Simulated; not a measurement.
# Ta4P4Te4, r2SCAN with spin-orbit coupling: a self-consistent calculation at fixed positions

Program: an electronic-structure code (development build), plane waves with its own PAW datasets. The cell is a known structure type with other elements put in, then strained and with its atoms displaced. It was generated, and needn't be a real material.

## Input

Lengths are in Å, energies in eV and positions fractional. Keys for the starting density, mixing and convergence are left out.

```yaml
crystal:
  lattice:
    - [7.570343, -0.009665, -0.094457]
    - [-0.005178, 3.880941, -0.05014]
    - [-0.123925, -0.122782, 9.193054]
  atoms:
    - { symbol: Ta, position: [0.234417, 0.228129, 0.344348] }
    - { symbol: Ta, position: [0.273561, 0.784959, 0.846623] }
    - { symbol: Ta, position: [0.735511, 0.252359, 0.138716] }
    - { symbol: Ta, position: [0.768087, 0.709809, 0.66113] }
    - { symbol: P, position: [0.109116, 0.262427, 0.034028] }
    - { symbol: P, position: [0.405668, 0.728785, 0.534895] }
    - { symbol: P, position: [0.597438, 0.239356, 0.455555] }
    - { symbol: P, position: [0.915283, 0.728191, 0.957711] }
    - { symbol: Te, position: [0.087317, 0.228302, 0.634828] }
    - { symbol: Te, position: [0.407187, 0.730851, 0.155684] }
    - { symbol: Te, position: [0.585177, 0.250356, 0.852371] }
    - { symbol: Te, position: [0.92575, 0.741219, 0.344747] }
kpoints:
  mp_grid: { grid: [3, 5, 2], shift: [0.0, 0.5, 0.5] }
magnetization:
  noncollinear: true
  spin_orbit: true
scf:
  occupations: { method: fermi_dirac }
hamiltonian:
  pseudopotentials: { kind: paw_fr }
  xc: r2scan
basis:
  ecutwfc: 500
```

## Result

- Free energy: -70648.1216 eV per cell, -5887.3435 eV per atom (its zero depends on the PAW datasets)
- Energy extrapolated to zero smearing: -70647.9316 eV per cell
- Valence electrons: 136
- k-points at the start of the run: 15
- Spin: spinor wavefunctions, with every site's spin moment under 0.01 μB

Electrons near each atom are the smooth valence density's integral over a sphere (radii in Å: Ta 1.40, P 1.39, Te 1.40). The spheres may overlap, only waves up to 11 Å⁻¹ are summed, and the values aren't ionic charges.

| Atom | Electrons |
|---|---|
| Ta 1 | 10.91 |
| Ta 2 | 10.85 |
| Ta 3 | 10.84 |
| Ta 4 | 10.81 |
| P 5 | 4.39 |
| P 6 | 4.36 |
| P 7 | 4.32 |
| P 8 | 4.40 |
| Te 9 | 14.14 |
| Te 10 | 14.16 |
| Te 11 | 14.19 |
| Te 12 | 14.13 |

Long-wave Fourier components of the smooth valence density, as its integral over the cell times exp(-iG·r), in electrons:

| h k l | d, Å | Re | Im |
|---|---|---|---|
| 0 0 1 | 9.188 | 0.55 | -0.76 |
| 1 0 0 | 7.568 | 0.38 | -2.02 |
| 1 0 -1 | 5.918 | -16.1 | 3.15 |
| 1 0 1 | 5.769 | -20.7 | 0.58 |
| 0 0 2 | 4.594 | -15.4 | 0.11 |
| 1 0 -2 | 3.973 | -5.21 | 1.30 |
| 1 0 2 | 3.883 | 7.38 | -1.11 |
| 0 1 0 | 3.880 | -0.47 | -0.45 |
| 2 0 0 | 3.784 | -6.77 | 0.37 |
| 0 1 -1 | 3.608 | -7.29 | -1.29 |
| 0 1 1 | 3.541 | 6.64 | 1.58 |
| 2 0 -1 | 3.531 | -24.4 | 2.56 |
| 2 0 1 | 3.467 | 19.6 | 0.20 |
| 1 -1 0 | 3.457 | 0.12 | -5.54 |

A later search on this cell and these settings reached a lower state, so the state above isn't the ground state.
